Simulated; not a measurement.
# Cr4Au2Cl2, a composed functional: a self-consistent calculation at fixed positions

Program: an electronic-structure code (development build), plane waves with its own PAW datasets. The cell is a known structure type with other elements put in, at an estimated volume. It was generated, and needn't be a real material.

## Input

Lengths are in Å, energies in eV and positions fractional. Keys for the starting density, mixing and convergence are left out.

```yaml
crystal:
  lattice:
    - [3.46514665, 0.0, 0.0]
    - [1.73257383, -5.11453905, 0.0]
    - [0.0, 0.0, -7.56212245]
  atoms:
    - { symbol: Cr, position: [0.61077, 0.77846, 0.94839] }
    - { symbol: Cr, position: [0.38923, 0.22154, 0.44839] }
    - { symbol: Cr, position: [0.38923, 0.22154, 0.05161] }
    - { symbol: Cr, position: [0.61077, 0.77846, 0.55161] }
    - { symbol: Au, position: [0.08659, 0.82682, 0.75] }
    - { symbol: Au, position: [0.91341, 0.17318, 0.25] }
    - { symbol: Cl, position: [0.8391, 0.3218, 0.75] }
    - { symbol: Cl, position: [0.1609, 0.6782, 0.25] }
kpoints:
  mp_grid: { grid: [6, 4, 3], shift: [0.5, 0.5, 0.0] }
magnetization:
  spin_polarized: false
scf:
  occupations: { method: fermi_dirac }
  lower_state_search: "off"
hamiltonian:
  pseudopotentials: { kind: paw }
  xc: { exchange: r2scan, correlation: pbe }
basis:
  ecutwfc: 500
```

## Result

- Free energy: -42006.8890 eV per cell, -5250.8611 eV per atom (its zero depends on the PAW datasets)
- Energy extrapolated to zero smearing: -42006.7529 eV per cell
- Valence electrons: 108
- k-points at the start of the run: 24
- Spin: not polarised

Electrons near each atom are the smooth valence density's integral over a sphere (radii in Å: Cr 1.40, Au 1.40, Cl 1.28). The spheres may overlap, only waves up to 11 Å⁻¹ are summed, and the values aren't ionic charges.

| Atom | Electrons |
|---|---|
| Cr 1 | 13.55 |
| Cr 2 | 13.55 |
| Cr 3 | 13.55 |
| Cr 4 | 13.55 |
| Au 5 | 18.47 |
| Au 6 | 18.47 |
| Cl 7 | 6.30 |
| Cl 8 | 6.30 |

Long-wave Fourier components of the smooth valence density, as its integral over the cell times exp(-iG·r), in electrons:

| h k l | d, Å | Re | Im |
|---|---|---|---|
| 0 1 0 | 5.114 | 18.8 | 0.00 |
| 0 1 1 | 4.237 | -31.4 | 0.00 |
| 0 1 -1 | 4.237 | 31.4 | 0.00 |
| 0 0 2 | 3.781 | -2.99 | 0.00 |
| 1 1 0 | 3.282 | -4.82 | 0.00 |
| 1 0 0 | 3.282 | -4.82 | 0.00 |
| 0 1 2 | 3.040 | -2.00 | 0.00 |
| 0 1 -2 | 3.040 | -2.00 | 0.00 |
| 1 1 1 | 3.011 | 1.47 | 0.00 |
| 1 1 -1 | 3.011 | -1.47 | 0.00 |
| 1 0 1 | 3.011 | -1.47 | 0.00 |
| 1 0 -1 | 3.011 | 1.47 | 0.00 |
| 0 2 0 | 2.557 | -45.5 | 0.00 |
| 1 0 2 | 2.478 | -39.0 | 0.00 |

This state isn't known to be the ground state.
